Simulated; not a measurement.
# Na4O4Ag4, a composed functional: a self-consistent calculation at fixed positions

Program: an electronic-structure code (development build), plane waves with its own PAW datasets. The cell is a known structure type with other elements put in, then strained and with its atoms displaced. It was generated, and needn't be a real material.

## Input

Lengths are in Å, energies in eV and positions fractional. Keys for the starting density, mixing and convergence are left out.

```yaml
crystal:
  lattice:
    - [-0.015536, -0.023883, 4.903243]
    - [4.327565, -4.447778, 2.459204]
    - [4.358626, 4.463303, -2.487432]
  atoms:
    - { symbol: Na, position: [0.788714, 0.163723, 0.203842] }
    - { symbol: Na, position: [0.023239, 0.192546, 0.841786] }
    - { symbol: Na, position: [0.799767, 0.810091, 0.81699] }
    - { symbol: Na, position: [0.396592, 0.823276, 0.180909] }
    - { symbol: O, position: [0.2454, 0.208387, 0.196288] }
    - { symbol: O, position: [0.554043, 0.182392, 0.785694] }
    - { symbol: O, position: [0.237315, 0.818229, 0.766384] }
    - { symbol: O, position: [0.942296, 0.803861, 0.160365] }
    - { symbol: Ag, position: [0.383222, 0.183687, 0.476282] }
    - { symbol: Ag, position: [0.380688, 0.482129, 0.819351] }
    - { symbol: Ag, position: [0.076673, 0.798321, 0.471151] }
    - { symbol: Ag, position: [0.149158, 0.483689, 0.236837] }
kpoints:
  mp_grid: { grid: [4, 3, 3], shift: [0.0, 0.0, 0.5] }
magnetization:
  spin_polarized: false
scf:
  occupations: { method: cold, width: 0.1266 }
  lower_state_search: "off"
hamiltonian:
  pseudopotentials: { kind: paw }
  xc: { exchange: r2scan, correlation: pbesol }
basis:
  ecutwfc: 500
```

## Result

- Free energy: -38686.6967 eV per cell, -3223.8914 eV per atom (its zero depends on the PAW datasets)
- Energy extrapolated to zero smearing: -38686.6967 eV per cell
- Valence electrons: 136
- k-points at the start of the run: 19
- Spin: not polarised

Electrons near each atom are the smooth valence density's integral over a sphere (radii in Å: Na 1.40, O 0.95, Ag 1.40). The spheres may overlap, only waves up to 11 Å⁻¹ are summed, and the values aren't ionic charges.

| Atom | Electrons |
|---|---|
| Na 1 | 8.42 |
| Na 2 | 8.47 |
| Na 3 | 8.48 |
| Na 4 | 8.41 |
| O 5 | 6.06 |
| O 6 | 5.80 |
| O 7 | 5.74 |
| O 8 | 5.76 |
| Ag 9 | 19.05 |
| Ag 10 | 18.43 |
| Ag 11 | 18.81 |
| Ag 12 | 19.09 |

Long-wave Fourier components of the smooth valence density, as the integral over the cell of the density times exp(-iG·r), in electrons:

| h k l | d, Å | Re | Im |
|---|---|---|---|
| 0 0 1 | 6.223 | -4.56 | -6.99 |
| 0 1 0 | 6.201 | 0.09 | -2.74 |
| 0 1 -1 | 4.443 | -10.6 | -0.20 |
| 0 1 1 | 4.343 | -11.8 | -1.72 |
| 1 1 -1 | 4.311 | 5.76 | -29.1 |
| 1 0 -1 | 4.282 | 6.77 | 30.2 |
| 1 0 0 | 4.275 | 6.17 | -38.4 |
| 1 1 0 | 4.258 | 0.27 | 39.7 |
| 0 0 2 | 3.111 | -28.0 | 14.5 |
| 0 2 0 | 3.100 | -24.7 | 3.54 |
| 1 1 -2 | 3.099 | 6.79 | -7.38 |
| 1 2 -1 | 3.085 | -4.37 | -8.83 |
| 1 0 -2 | 3.071 | -5.40 | 3.45 |
| 1 -1 0 | 3.067 | 5.02 | -2.04 |

This state isn't known to be the ground state.
